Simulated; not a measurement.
# Ge4Ca2Be4, HSE06: a self-consistent calculation at fixed positions

Program: an electronic-structure code (development build), plane waves with its own PAW datasets. The cell is strained, with displaced atoms. It was generated, and needn't be a real material.

## Input

Lengths are in Å, energies in eV and positions fractional. Keys for the starting density, mixing and convergence are left out.

```yaml
crystal:
  lattice:
    - [4.000723, -0.004948, 0.022755]
    - [-0.004948, 3.970561, 0.04733]
    - [0.056153, 0.116793, 10.168755]
  atoms:
    - { symbol: Ge, position: [0.258387, 0.264197, 0.423188] }
    - { symbol: Ge, position: [0.767178, 0.837824, 0.62504] }
    - { symbol: Ca, position: [0.242709, 0.257377, 0.748439] }
    - { symbol: Ca, position: [0.714228, 0.718562, 0.237941] }
    - { symbol: Be, position: [0.275995, 0.341742, 0.097856] }
    - { symbol: Be, position: [0.711098, 0.756045, 0.903228] }
    - { symbol: Ge, position: [0.696284, 0.215179, 0.018997] }
    - { symbol: Ge, position: [0.283129, 0.766399, 0.992319] }
    - { symbol: Be, position: [0.756952, 0.209109, 0.493782] }
    - { symbol: Be, position: [0.310214, 0.78037, 0.513799] }
kpoints:
  mp_grid: { grid: [3, 3, 1], shift: [0, 0, 0] }
magnetization:
  spin_polarized: false
scf:
  occupations: { method: fermi_dirac }
hamiltonian:
  pseudopotentials: { kind: paw }
  xc: hse06
basis:
  ecutwfc: 420
```

## Result

The hybrid ran on the mesh above. Its free energy and density were then corrected to a 5×5×2 mesh, by adding the change that a PBE run showed between the two meshes.

- Free energy: -21187.7999 eV per cell, -2118.7800 eV per atom (its zero depends on the PAW datasets)
- Valence electrons: 84
- k-points at the start of the run: 5
- Spin: not polarised

Electrons near each atom are the smooth valence density's integral over a sphere (radii in Å: Ge 1.40, Ca 1.40, Be 1.31). The spheres may overlap, only waves up to 11 Å⁻¹ are summed, and the values aren't ionic charges.

| Atom | Electrons |
|---|---|
| Ge 1 | 13.28 |
| Ge 2 | 13.24 |
| Ca 3 | 8.47 |
| Ca 4 | 8.42 |
| Be 5 | 2.58 |
| Be 6 | 2.34 |
| Ge 7 | 13.42 |
| Ge 8 | 13.49 |
| Be 9 | 2.43 |
| Be 10 | 2.21 |

Long-wave Fourier components of the smooth valence density, as its integral over the cell times exp(-iG·r), in electrons:

| h k l | d, Å | Re | Im |
|---|---|---|---|
| 0 0 1 | 10.166 | 5.29 | 2.44 |
| 0 0 2 | 5.083 | 18.6 | -5.35 |
| 1 0 0 | 4.000 | -7.41 | -0.60 |
| 0 1 0 | 3.970 | 6.65 | -1.41 |
| 1 0 1 | 3.737 | -5.29 | 5.14 |
| 0 1 1 | 3.728 | -2.19 | 9.63 |
| 1 0 -1 | 3.708 | -7.26 | -1.11 |
| 0 1 -1 | 3.669 | 0.92 | -1.60 |
| 0 0 3 | 3.389 | 22.9 | -5.22 |
| 0 1 2 | 3.165 | 17.4 | -10.8 |
| 1 0 2 | 3.161 | 15.8 | -6.71 |
| 1 0 -2 | 3.127 | -25.5 | -5.22 |
| 0 1 -2 | 3.094 | -8.95 | 0.81 |
| 1 -1 0 | 2.822 | 9.61 | 5.56 |

This state isn't known to be the ground state.
